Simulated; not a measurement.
# Ti2Au2S4Rb2, r2SCAN: a self-consistent calculation at fixed positions

Program: an electronic-structure code (development build), plane waves with its own PAW datasets. The cell is a known structure type with other elements put in, at an estimated volume. It was generated, and needn't be a real material.

## Input

Lengths are in Å, energies in eV and positions fractional. Keys for the starting density, mixing and convergence are left out.

```yaml
crystal:
  lattice:
    - [6.39436043, 0.0, 0.0]
    - [3.19718022, -6.82581166, 0.0]
    - [0.0, 0.0, -5.86364194]
  atoms:
    - { symbol: Ti, position: [0.75, 0.0, 0.5] }
    - { symbol: Ti, position: [0.25, 0.0, 0.5] }
    - { symbol: Au, position: [0.5, 0.0, 0.0] }
    - { symbol: Au, position: [0.0, 0.0, 0.0] }
    - { symbol: S, position: [0.6087, 0.7826, 0.7119] }
    - { symbol: S, position: [0.8913, 0.2174, 0.7119] }
    - { symbol: S, position: [0.3913, 0.2174, 0.2881] }
    - { symbol: S, position: [0.1087, 0.7826, 0.2881] }
    - { symbol: Rb, position: [0.25, 0.5, 0.7719] }
    - { symbol: Rb, position: [0.75, 0.5, 0.2281] }
kpoints:
  mp_grid: { grid: [3, 3, 3], shift: [0.0, 0.0, 0.0] }
magnetization:
  spin_polarized: false
scf:
  occupations: { method: gaussian, width: 0.0182 }
  lower_state_search: "off"
hamiltonian:
  pseudopotentials: { kind: paw }
  xc: r2scan
basis:
  ecutwfc: 500
```

## Result

- Free energy: -41524.8139 eV per cell, -4152.4814 eV per atom (its zero depends on the PAW datasets)
- Energy extrapolated to zero smearing: -41524.8115 eV per cell
- Valence electrons: 104
- k-points at the start of the run: 8
- Spin: not polarised

Electrons near each atom are the smooth valence density's integral over a sphere (radii in Å: Ti 1.40, Au 1.40, S 1.32, Rb 1.40). The spheres may overlap, only waves up to 11 Å⁻¹ are summed, and the values aren't ionic charges.

| Atom | Electrons |
|---|---|
| Ti 1 | 10.78 |
| Ti 2 | 10.78 |
| Au 3 | 18.07 |
| Au 4 | 18.07 |
| S 5 | 5.52 |
| S 6 | 5.52 |
| S 7 | 5.52 |
| S 8 | 5.52 |
| Rb 9 | 7.46 |
| Rb 10 | 7.46 |

Long-wave Fourier components of the smooth valence density, as its integral over the cell times exp(-iG·r), in electrons:

| h k l | d, Å | Re | Im |
|---|---|---|---|
| 0 1 0 | 6.826 | 45.0 | 0.00 |
| 0 0 1 | 5.864 | 9.92 | 0.00 |
| 0 1 1 | 4.448 | 9.20 | 0.00 |
| 0 1 -1 | 4.448 | 9.20 | 0.00 |
| 1 0 1 | 4.120 | 1.57 | 0.00 |
| 1 0 -1 | 4.120 | -1.57 | 0.00 |
| 1 1 1 | 4.120 | -1.57 | 0.00 |
| 1 1 -1 | 4.120 | 1.57 | 0.00 |
| 0 2 0 | 3.413 | 39.5 | 0.00 |
| 2 1 0 | 3.197 | 30.1 | 0.00 |
| 1 2 1 | 3.134 | 18.4 | 0.00 |
| 1 2 -1 | 3.134 | -18.4 | 0.00 |
| 1 -1 1 | 3.134 | -18.4 | 0.00 |
| 1 -1 -1 | 3.134 | 18.4 | 0.00 |

This state isn't known to be the ground state.
